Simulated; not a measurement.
# F9Ta2Na2Sr3, r2SCAN: a self-consistent calculation at fixed positions

Program: an electronic-structure code (development build), plane waves with its own PAW datasets. The cell is a known structure type with other elements put in, at an estimated volume. It was generated, and needn't be a real material.

## Input

Lengths are in Å, energies in eV and positions fractional. Keys for the starting density, mixing and convergence are left out.

```yaml
crystal:
  lattice:
    - [3.065913, 5.310317, 0.0]
    - [-3.065913, 5.310317, 0.0]
    - [-3.065913, 1.770102, 8.439615]
  atoms:
    - { symbol: F, position: [0.1574, 0.0548, 0.312] }
    - { symbol: F, position: [0.7878, 0.8454, 0.312] }
    - { symbol: F, position: [0.3668, 0.4758, 0.312] }
    - { symbol: F, position: [0.2122, 0.9452, 0.688] }
    - { symbol: F, position: [0.6332, 0.1546, 0.688] }
    - { symbol: F, position: [0.8426, 0.5242, 0.688] }
    - { symbol: F, position: [0.2617, 0.7383, 0.0] }
    - { symbol: F, position: [0.0, 0.2617, 0.0] }
    - { symbol: F, position: [0.7383, 0.0, 0.0] }
    - { symbol: Ta, position: [0.06481, 0.87038, 0.19443] }
    - { symbol: Ta, position: [0.93519, 0.12962, 0.80557] }
    - { symbol: Na, position: [0.202, 0.596, 0.606] }
    - { symbol: Na, position: [0.798, 0.404, 0.394] }
    - { symbol: Sr, position: [0.36845, 0.2631, 0.10535] }
    - { symbol: Sr, position: [0.63155, 0.7369, 0.89465] }
    - { symbol: Sr, position: [0.5, 0.0, 0.5] }
kpoints:
  mp_grid: { grid: [4, 4, 2], shift: [0.0, 0.0, 0.5] }
magnetization:
  spin_polarized: false
scf:
  occupations: { method: fermi_dirac }
  lower_state_search: "off"
hamiltonian:
  pseudopotentials: { kind: paw }
  xc: r2scan
basis:
  ecutwfc: 500
```

## Result

- Free energy: -40827.7153 eV per cell, -2551.7322 eV per atom (its zero depends on the PAW datasets)
- Energy extrapolated to zero smearing: -40827.4458 eV per cell
- Valence electrons: 137
- k-points at the start of the run: 10
- Spin: not polarised

Electrons near each atom are the smooth valence density's integral over a sphere (radii in Å: F 0.96, Ta 1.40, Na 1.40, Sr 1.40). The spheres may overlap, only waves up to 11 Å⁻¹ are summed, and the values aren't ionic charges.

| Atom | Electrons |
|---|---|
| F 1 | 6.77 |
| F 2 | 6.77 |
| F 3 | 6.77 |
| F 4 | 6.77 |
| F 5 | 6.77 |
| F 6 | 6.77 |
| F 7 | 6.76 |
| F 8 | 6.76 |
| F 9 | 6.76 |
| Ta 10 | 11.21 |
| Ta 11 | 11.21 |
| Na 12 | 8.25 |
| Na 13 | 8.25 |
| Sr 14 | 8.07 |
| Sr 15 | 8.07 |
| Sr 16 | 8.05 |

Long-wave Fourier components of the smooth valence density, as its integral over the cell times exp(-iG·r), in electrons:

| h k l | d, Å | Re | Im |
|---|---|---|---|
| 0 0 1 | 8.440 | 4.72 | 0.00 |
| 0 1 1 | 5.197 | 12.9 | 0.00 |
| 1 0 0 | 5.197 | 12.9 | 0.00 |
| 1 1 0 | 5.197 | 12.9 | 0.00 |
| 0 1 0 | 4.897 | 18.2 | 0.00 |
| 1 1 1 | 4.897 | 18.2 | 0.00 |
| 1 0 -1 | 4.897 | 18.2 | 0.00 |
| 0 0 2 | 4.220 | -8.82 | 0.00 |
| 0 1 2 | 4.068 | -3.90 | 0.00 |
| 1 1 -1 | 4.068 | -3.90 | 0.00 |
| 1 0 1 | 4.068 | -3.90 | 0.00 |
| 0 1 -1 | 3.665 | 6.63 | 0.00 |
| 1 0 -2 | 3.665 | 6.63 | 0.00 |
| 1 1 2 | 3.665 | 6.63 | 0.00 |

This state isn't known to be the ground state.
